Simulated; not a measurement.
# Ag2Ca4Ni4, r2SCAN: a self-consistent calculation at fixed positions

Program: an electronic-structure code (development build), plane waves with its own PAW datasets. The cell is a known structure type with other elements put in, at an estimated volume. It was generated, and needn't be a real material.

## Input

Lengths are in Å, energies in eV and positions fractional. Keys for the starting density, mixing and convergence are left out.

```yaml
crystal:
  lattice:
    - [4.788055, 2.888293, 0.0]
    - [4.788055, -2.888293, 0.0]
    - [1.283756, 0.0, -7.126257]
  atoms:
    - { symbol: Ag, position: [0.5665, 0.4335, 0.75] }
    - { symbol: Ag, position: [0.4335, 0.5665, 0.25] }
    - { symbol: Ca, position: [0.7246, 0.9826, 0.1404] }
    - { symbol: Ca, position: [0.0174, 0.2754, 0.3596] }
    - { symbol: Ca, position: [0.2754, 0.0174, 0.8596] }
    - { symbol: Ca, position: [0.9826, 0.7246, 0.6404] }
    - { symbol: Ni, position: [0.77281, 0.49057, 0.99005] }
    - { symbol: Ni, position: [0.50943, 0.22719, 0.50995] }
    - { symbol: Ni, position: [0.22719, 0.50943, 0.00995] }
    - { symbol: Ni, position: [0.49057, 0.77281, 0.49005] }
kpoints:
  mp_grid: { grid: [4, 4, 3], shift: [0.5, 0.5, 0.5] }
magnetization:
  spin_polarized: false
scf:
  occupations: { method: fermi_dirac }
  lower_state_search: "off"
hamiltonian:
  pseudopotentials: { kind: paw }
  xc: r2scan
basis:
  ecutwfc: 500
```

## Result

- Free energy: -45875.2287 eV per cell, -4587.5229 eV per atom (its zero depends on the PAW datasets)
- Energy extrapolated to zero smearing: -45875.1377 eV per cell
- Valence electrons: 150
- k-points at the start of the run: 16
- Spin: not polarised

Electrons near each atom are the smooth valence density's integral over a sphere (radii in Å: Ag 1.40, Ca 1.40, Ni 1.38). The spheres may overlap, only waves up to 11 Å⁻¹ are summed, and the values aren't ionic charges.

| Atom | Electrons |
|---|---|
| Ag 1 | 18.43 |
| Ag 2 | 18.43 |
| Ca 3 | 8.49 |
| Ca 4 | 8.49 |
| Ca 5 | 8.49 |
| Ca 6 | 8.49 |
| Ni 7 | 17.72 |
| Ni 8 | 17.72 |
| Ni 9 | 17.72 |
| Ni 10 | 17.72 |

Long-wave Fourier components of the smooth valence density, as its integral over the cell times exp(-iG·r), in electrons:

| h k l | d, Å | Re | Im |
|---|---|---|---|
| 0 1 0 | 4.925 | -44.4 | 0.00 |
| 1 0 0 | 4.925 | -44.4 | 0.00 |
| 1 1 0 | 4.712 | 18.4 | 0.00 |
| 0 1 1 | 4.239 | -20.4 | 0.00 |
| 1 0 1 | 4.239 | 20.4 | 0.00 |
| 0 1 -1 | 3.887 | -29.6 | 0.00 |
| 1 0 -1 | 3.887 | 29.6 | 0.00 |
| 0 0 2 | 3.563 | 25.3 | 0.00 |
| 1 1 2 | 3.121 | -0.64 | 0.00 |
| 0 1 2 | 3.023 | 7.15 | 0.00 |
| 1 0 2 | 3.023 | 7.15 | 0.00 |
| 1 -1 0 | 2.888 | 4.37 | 0.00 |
| 0 1 -2 | 2.768 | -10.4 | 0.00 |
| 1 0 -2 | 2.768 | -10.4 | 0.00 |

This state isn't known to be the ground state.
